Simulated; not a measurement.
# Te8Os4, PBEsol: a self-consistent calculation at fixed positions

Program: an electronic-structure code (development build), plane waves with its own PAW datasets. The cell is a crystal's, with a point defect. It was generated, and needn't be a real material.

## Input

Lengths are in Å, energies in eV and positions fractional. Keys for the starting density, mixing and convergence are left out.

```yaml
crystal:
  lattice:
    - [6.186253, 0.128744, -0.003457]
    - [0.128744, 6.451907, 0.015547]
    - [-0.003457, 0.015547, 6.494551]
  atoms:
    - { symbol: Te, position: [0.418403, 0.374178, 0.364322] }
    - { symbol: Te, position: [0.105427, 0.610551, 0.8966] }
    - { symbol: Te, position: [0.884991, 0.156652, 0.599642] }
    - { symbol: Os, position: [0.591393, 0.845591, 0.169622] }
    - { symbol: Te, position: [0.597998, 0.624551, 0.577117] }
    - { symbol: Te, position: [0.855214, 0.43719, 0.119423] }
    - { symbol: Te, position: [0.169357, 0.827616, 0.36271] }
    - { symbol: Te, position: [0.320924, 0.08587, 0.911077] }
    - { symbol: Os, position: [0.981641, 0.032296, 0.044873] }
    - { symbol: Os, position: [0.45339, 0.995012, 0.492881] }
    - { symbol: Te, position: [0.472949, 0.474579, 0.988369] }
    - { symbol: Os, position: [0.020438, 0.471687, 0.51262] }
kpoints:
  mp_grid: { grid: [3, 3, 3], shift: [0.0, 0.5, 0.5] }
magnetization:
  spin_polarized: false
scf:
  occupations: { method: fermi_dirac }
  lower_state_search: "off"
hamiltonian:
  pseudopotentials: { kind: paw }
  xc: pbesol
basis:
  ecutwfc: 420
```

## Result

- Free energy: -100201.3059 eV per cell, -8350.1088 eV per atom (its zero depends on the PAW datasets)
- Energy extrapolated to zero smearing: -100201.1811 eV per cell
- Valence electrons: 192
- k-points at the start of the run: 14
- Spin: not polarised

Electrons near each atom are the smooth valence density's integral over a sphere (radii in Å: Te 1.40, Os 1.40). The spheres may overlap, only waves up to 11 Å⁻¹ are summed, and the values aren't ionic charges.

| Atom | Electrons |
|---|---|
| Te 1 | 14.55 |
| Te 2 | 14.49 |
| Te 3 | 14.33 |
| Os 4 | 14.79 |
| Te 5 | 14.40 |
| Te 6 | 14.49 |
| Te 7 | 14.55 |
| Te 8 | 14.43 |
| Os 9 | 14.96 |
| Os 10 | 15.31 |
| Te 11 | 14.64 |
| Os 12 | 15.16 |

Long-wave Fourier components of the smooth valence density, as its integral over the cell times exp(-iG·r), in electrons:

| h k l | d, Å | Re | Im |
|---|---|---|---|
| 0 0 1 | 6.495 | -2.67 | -14.8 |
| 0 1 0 | 6.448 | -8.66 | 1.46 |
| 1 0 0 | 6.182 | -3.67 | -10.7 |
| 0 1 1 | 4.587 | 7.70 | -3.06 |
| 0 1 -1 | 4.565 | -7.56 | 1.41 |
| 1 1 0 | 4.556 | 1.89 | -16.4 |
| 1 0 -1 | 4.481 | 4.83 | -10.9 |
| 1 0 1 | 4.475 | 10.1 | 5.87 |
| 1 -1 0 | 4.374 | -6.16 | -1.17 |
| 1 1 1 | 3.734 | 6.20 | 3.48 |
| 1 1 -1 | 3.725 | 6.37 | 6.60 |
| 1 -1 -1 | 3.635 | 19.4 | -6.65 |
| 1 -1 1 | 3.621 | 11.2 | -8.60 |
| 0 0 2 | 3.247 | 46.1 | -2.10 |

This state isn't known to be the ground state.
